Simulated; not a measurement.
# HCl, r2SCAN50: a self-consistent calculation at fixed positions

Program: an electronic-structure code (development build), plane waves with its own PAW datasets. The cell is a known structure type with other elements put in, at an estimated volume. It was generated, and needn't be a real material.

## Input

Lengths are in Å, energies in eV and positions fractional. Keys for the starting density, mixing and convergence are left out.

```yaml
crystal:
  lattice:
    - [-2.639935, 2.68033, 0.0]
    - [2.639935, 0.0, 2.881355]
    - [2.639935, 2.68033, 0.0]
  atoms:
    - { symbol: H, position: [0.0, 0.0, 0.0] }
    - { symbol: Cl, position: [0.5, 0.0, 0.5] }
kpoints:
  mp_grid: { grid: [3, 4, 3], shift: [0, 0, 0] }
magnetization:
  spin_polarized: false
scf:
  occupations: { method: fermi_dirac, width: 0.0148 }
hamiltonian:
  pseudopotentials: { kind: paw }
  xc: r2scan50
basis:
  ecutwfc: 500
```

## Result

The hybrid ran on the mesh above. Its free energy and density were then corrected to a 6×6×6 mesh, by adding the change that an r2SCAN run showed between the two meshes.

- Free energy: -1096.1066 eV per cell, -548.0533 eV per atom (its zero depends on the PAW datasets)
- Valence electrons: 8
- k-points at the start of the run: 14
- Spin: not polarised

Electrons near each atom are the smooth valence density's integral over a sphere (radii in Å: H 0.66, Cl 1.28). The spheres may overlap, only waves up to 11 Å⁻¹ are summed, and the values aren't ionic charges.

| Atom | Electrons |
|---|---|
| H 1 | 0.18 |
| Cl 2 | 6.04 |

Long-wave Fourier components of the smooth valence density, as its integral over the cell times exp(-iG·r), in electrons:

| h k l | d, Å | Re | Im |
|---|---|---|---|
| 0 0 1 | 3.150 | -3.42 | 0.00 |
| 0 1 1 | 3.150 | -3.42 | 0.00 |
| 1 0 0 | 3.150 | -3.42 | 0.00 |
| 1 -1 0 | 3.150 | -3.42 | 0.00 |
| 0 1 0 | 2.881 | 3.46 | 0.00 |
| 1 0 1 | 2.680 | 3.08 | 0.00 |
| 1 -1 -1 | 2.640 | 3.00 | 0.00 |
| 1 1 1 | 1.962 | 1.34 | 0.00 |
| 1 -1 1 | 1.962 | 1.34 | 0.00 |
| 1 0 -1 | 1.946 | 1.31 | 0.00 |
| 1 -2 -1 | 1.946 | 1.31 | 0.00 |
| 0 1 2 | 1.881 | 1.16 | 0.00 |
| 2 -1 0 | 1.881 | 1.16 | 0.00 |
| 0 1 -1 | 1.711 | -0.53 | 0.00 |

This state isn't known to be the ground state.
